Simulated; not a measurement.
# Br2Li2O4H8, a composed functional: a self-consistent calculation at fixed positions

Program: an electronic-structure code (development build), plane waves with its own PAW datasets. The cell is strained, with displaced atoms. It was generated, and needn't be a real material.

## Input

Lengths are in Å, energies in eV and positions fractional. Keys for the starting density, mixing and convergence are left out.

```yaml
crystal:
  lattice:
    - [5.243137, -0.024589, 0.237327]
    - [2.590523, 5.589367, -0.023001]
    - [1.121295, 2.468202, 5.648021]
  atoms:
    - { symbol: Br, position: [0.255196, 0.126095, 0.232744] }
    - { symbol: Br, position: [0.746546, 0.87792, 0.768167] }
    - { symbol: Li, position: [0.313004, 0.37713, 0.478182] }
    - { symbol: Li, position: [0.69182, 0.620996, 0.512963] }
    - { symbol: O, position: [0.987101, 0.721108, 0.293202] }
    - { symbol: O, position: [0.015062, 0.281298, 0.705855] }
    - { symbol: O, position: [0.606054, 0.483713, 0.28843] }
    - { symbol: O, position: [0.389083, 0.522025, 0.708202] }
    - { symbol: H, position: [0.977596, 0.861601, 0.319344] }
    - { symbol: H, position: [0.026146, 0.137838, 0.681229] }
    - { symbol: H, position: [0.805708, 0.370004, 0.300575] }
    - { symbol: H, position: [0.1932, 0.631523, 0.695124] }
    - { symbol: H, position: [0.576594, 0.626913, 0.141056] }
    - { symbol: H, position: [0.409546, 0.375177, 0.863801] }
    - { symbol: H, position: [0.968955, 0.777158, 0.127722] }
    - { symbol: H, position: [0.03434, 0.217134, 0.874081] }
kpoints:
  mp_grid: { grid: [4, 4, 3], shift: [0.0, 0.5, 0.5] }
magnetization:
  spin_polarized: false
scf:
  occupations: { method: fermi_dirac }
  lower_state_search: "off"
hamiltonian:
  pseudopotentials: { kind: paw }
  xc: { exchange: { slater: 0.36, pbe: 0.64 }, correlation: pbesol }
basis:
  ecutwfc: 420
```

## Result

- Free energy: -8272.8112 eV per cell, -517.0507 eV per atom (its zero depends on the PAW datasets)
- Energy extrapolated to zero smearing: -8272.8112 eV per cell
- Valence electrons: 52
- k-points at the start of the run: 24
- Spin: not polarised

Electrons near each atom are the smooth valence density's integral over a sphere (radii in Å: Br 1.40, Li 1.40, O 0.95, H 0.66). The spheres may overlap, only waves up to 11 Å⁻¹ are summed, and the values aren't ionic charges.

| Atom | Electrons |
|---|---|
| Br 1 | 6.10 |
| Br 2 | 6.10 |
| Li 3 | 3.39 |
| Li 4 | 3.37 |
| O 5 | 6.06 |
| O 6 | 6.04 |
| O 7 | 6.02 |
| O 8 | 6.00 |
| H 9 | 1.15 |
| H 10 | 1.13 |
| H 11 | 1.00 |
| H 12 | 1.06 |
| H 13 | 1.08 |
| H 14 | 0.97 |
| H 15 | 1.07 |
| H 16 | 1.04 |

Long-wave Fourier components of the smooth valence density, as its integral over the cell times exp(-iG·r), in electrons:

| h k l | d, Å | Re | Im |
|---|---|---|---|
| 0 0 1 | 5.652 | -8.59 | -0.18 |
| 0 1 0 | 5.179 | -9.84 | 0.12 |
| 0 1 1 | 4.850 | 10.2 | 0.14 |
| 1 0 0 | 4.768 | 2.32 | -0.25 |
| 1 1 0 | 4.399 | -0.79 | 0.17 |
| 1 1 1 | 4.330 | -2.62 | -0.03 |
| 1 0 1 | 3.733 | 0.76 | 0.30 |
| 1 0 -1 | 3.562 | -0.46 | -0.12 |
| 0 1 -1 | 3.250 | 1.51 | -0.18 |
| 1 2 1 | 3.022 | 1.84 | -0.09 |
| 0 1 2 | 3.010 | -0.13 | -0.02 |
| 1 -1 0 | 3.003 | 14.0 | 0.19 |
| 1 1 -1 | 2.980 | -0.63 | 0.03 |
| 1 1 2 | 2.916 | -6.59 | -0.22 |

This state isn't known to be the ground state.
